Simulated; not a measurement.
# Zr2Fe4, r2SCAN: a self-consistent calculation at fixed positions

Program: an electronic-structure code (development build), plane waves with its own PAW datasets. The cell is disordered. It was generated, and needn't be a real material.

## Input

Lengths are in Å, energies in eV and positions fractional. Keys for the starting density, mixing and convergence are left out.

```yaml
crystal:
  lattice:
    - [4.656663, 0.204648, -0.869774]
    - [0.366652, 4.917734, -0.303881]
    - [0.09883, -0.387459, 4.316349]
  atoms:
    - { symbol: Zr, position: [0.671743, 0.700271, 0.243527] }
    - { symbol: Zr, position: [0.473034, 0.161396, 0.678096] }
    - { symbol: Fe, position: [0.93163, 0.491042, 0.755972] }
    - { symbol: Fe, position: [0.878559, 0.178826, 0.184485] }
    - { symbol: Fe, position: [0.367603, 0.66616, 0.684403] }
    - { symbol: Fe, position: [0.98893, 0.9993, 0.675779] }
kpoints:
  mp_grid: { grid: [4, 4, 4], shift: [0.0, 0.0, 0.5] }
magnetization:
  spin_polarized: false
scf:
  occupations: { method: fermi_dirac }
  lower_state_search: "off"
hamiltonian:
  pseudopotentials: { kind: paw }
  xc: r2scan
basis:
  ecutwfc: 500
```

## Result

- Free energy: -26327.9285 eV per cell, -4387.9881 eV per atom (its zero depends on the PAW datasets)
- Energy extrapolated to zero smearing: -26327.7691 eV per cell
- Valence electrons: 88
- k-points at the start of the run: 32
- Spin: not polarised

Electrons near each atom are the smooth valence density's integral over a sphere (radii in Å: Zr 1.40, Fe 1.40). The spheres may overlap, only waves up to 11 Å⁻¹ are summed, and the values aren't ionic charges.

| Atom | Electrons |
|---|---|
| Zr 1 | 10.25 |
| Zr 2 | 10.30 |
| Fe 3 | 15.88 |
| Fe 4 | 15.81 |
| Fe 5 | 16.10 |
| Fe 6 | 16.27 |

Long-wave Fourier components of the smooth valence density, as its integral over the cell times exp(-iG·r), in electrons:

| h k l | d, Å | Re | Im |
|---|---|---|---|
| 0 1 0 | 4.859 | 0.97 | -0.31 |
| 1 0 0 | 4.651 | 14.3 | 12.3 |
| 0 0 1 | 4.239 | -8.76 | 24.6 |
| 1 1 0 | 3.552 | 15.9 | -11.8 |
| 0 1 -1 | 3.423 | 4.57 | 0.46 |
| 1 0 -1 | 3.393 | -12.7 | 4.05 |
| 1 -1 0 | 3.196 | -2.65 | 14.4 |
| 1 1 -1 | 3.054 | 0.98 | -4.47 |
| 0 1 1 | 3.006 | -10.6 | -12.2 |
| 1 0 1 | 2.925 | 19.2 | 10.3 |
| 1 -1 -1 | 2.572 | -12.0 | 8.11 |
| 1 -1 1 | 2.533 | 3.74 | -5.04 |
| 1 1 1 | 2.480 | -7.30 | -1.83 |
| 0 2 0 | 2.429 | 3.15 | -21.7 |

This state isn't known to be the ground state.
